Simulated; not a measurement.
# Re4As3Se4, a composed functional: a self-consistent calculation at fixed positions

Program: an electronic-structure code (development build), plane waves with its own PAW datasets. The cell is a crystal's, with a point defect. It was generated, and needn't be a real material.

## Input

Lengths are in Å, energies in eV and positions fractional. Keys for the starting density, mixing and convergence are left out.

```yaml
crystal:
  lattice:
    - [6.104941, 0.001156, 0.013719]
    - [0.001156, 6.102021, 0.006038]
    - [0.013719, 0.006038, 6.098119]
  atoms:
    - { symbol: Re, position: [0.919032, 0.941683, 0.955178] }
    - { symbol: Re, position: [0.495117, 0.943346, 0.490284] }
    - { symbol: Re, position: [0.485944, 0.522585, 0.99033] }
    - { symbol: Re, position: [0.985153, 0.46391, 0.561211] }
    - { symbol: As, position: [0.64651, 0.56054, 0.618759] }
    - { symbol: As, position: [0.875859, 0.397041, 0.120224] }
    - { symbol: As, position: [0.08364, 0.895774, 0.433277] }
    - { symbol: Se, position: [0.329334, 0.36815, 0.370161] }
    - { symbol: Se, position: [0.06559, 0.599473, 0.868445] }
    - { symbol: Se, position: [0.854617, 0.113736, 0.652829] }
    - { symbol: Se, position: [0.607411, 0.882402, 0.126151] }
kpoints:
  mp_grid: { grid: [3, 3, 3], shift: [0.0, 0.0, 0.5] }
magnetization:
  spin_polarized: false
scf:
  occupations: { method: gaussian, width: 0.0971 }
  lower_state_search: "off"
hamiltonian:
  pseudopotentials: { kind: paw }
  xc: { exchange: r2scan, correlation: pbesol }
total_charge: -2
basis:
  ecutwfc: 500
```

## Result

- Free energy: -80084.3173 eV per cell, -7280.3925 eV per atom (its zero depends on the PAW datasets)
- Energy extrapolated to zero smearing: -80084.2961 eV per cell
- Valence electrons: 171
- k-points at the start of the run: 14
- Spin: not polarised

Electrons near each atom are the smooth valence density's integral over a sphere (radii in Å: Re 1.40, As 1.40, Se 1.40). The spheres may overlap, only waves up to 11 Å⁻¹ are summed, and the values aren't ionic charges.

| Atom | Electrons |
|---|---|
| Re 1 | 14.29 |
| Re 2 | 13.68 |
| Re 3 | 13.68 |
| Re 4 | 14.58 |
| As 5 | 14.72 |
| As 6 | 14.30 |
| As 7 | 14.25 |
| Se 8 | 15.25 |
| Se 9 | 16.09 |
| Se 10 | 15.93 |
| Se 11 | 15.73 |

Long-wave Fourier components of the smooth valence density, as its integral over the cell times exp(-iG·r), in electrons:

| h k l | d, Å | Re | Im |
|---|---|---|---|
| 1 0 0 | 6.105 | 15.3 | 21.3 |
| 0 1 0 | 6.102 | -13.7 | 11.2 |
| 0 0 1 | 6.098 | -10.2 | 4.33 |
| 1 0 1 | 4.324 | -10.4 | 31.3 |
| 0 1 1 | 4.318 | -13.3 | 3.52 |
| 1 1 0 | 4.317 | -0.20 | 3.23 |
| 1 -1 0 | 4.315 | 0.47 | 16.3 |
| 0 1 -1 | 4.309 | -4.32 | 18.9 |
| 1 0 -1 | 4.305 | 14.1 | -6.33 |
| 1 1 1 | 3.531 | 0.61 | 23.3 |
| 1 -1 1 | 3.525 | 1.43 | 5.81 |
| 1 -1 -1 | 3.519 | 0.61 | 13.4 |
| 1 1 -1 | 3.516 | 5.79 | -5.62 |
| 2 0 0 | 3.052 | 32.9 | 3.40 |

This state isn't known to be the ground state.
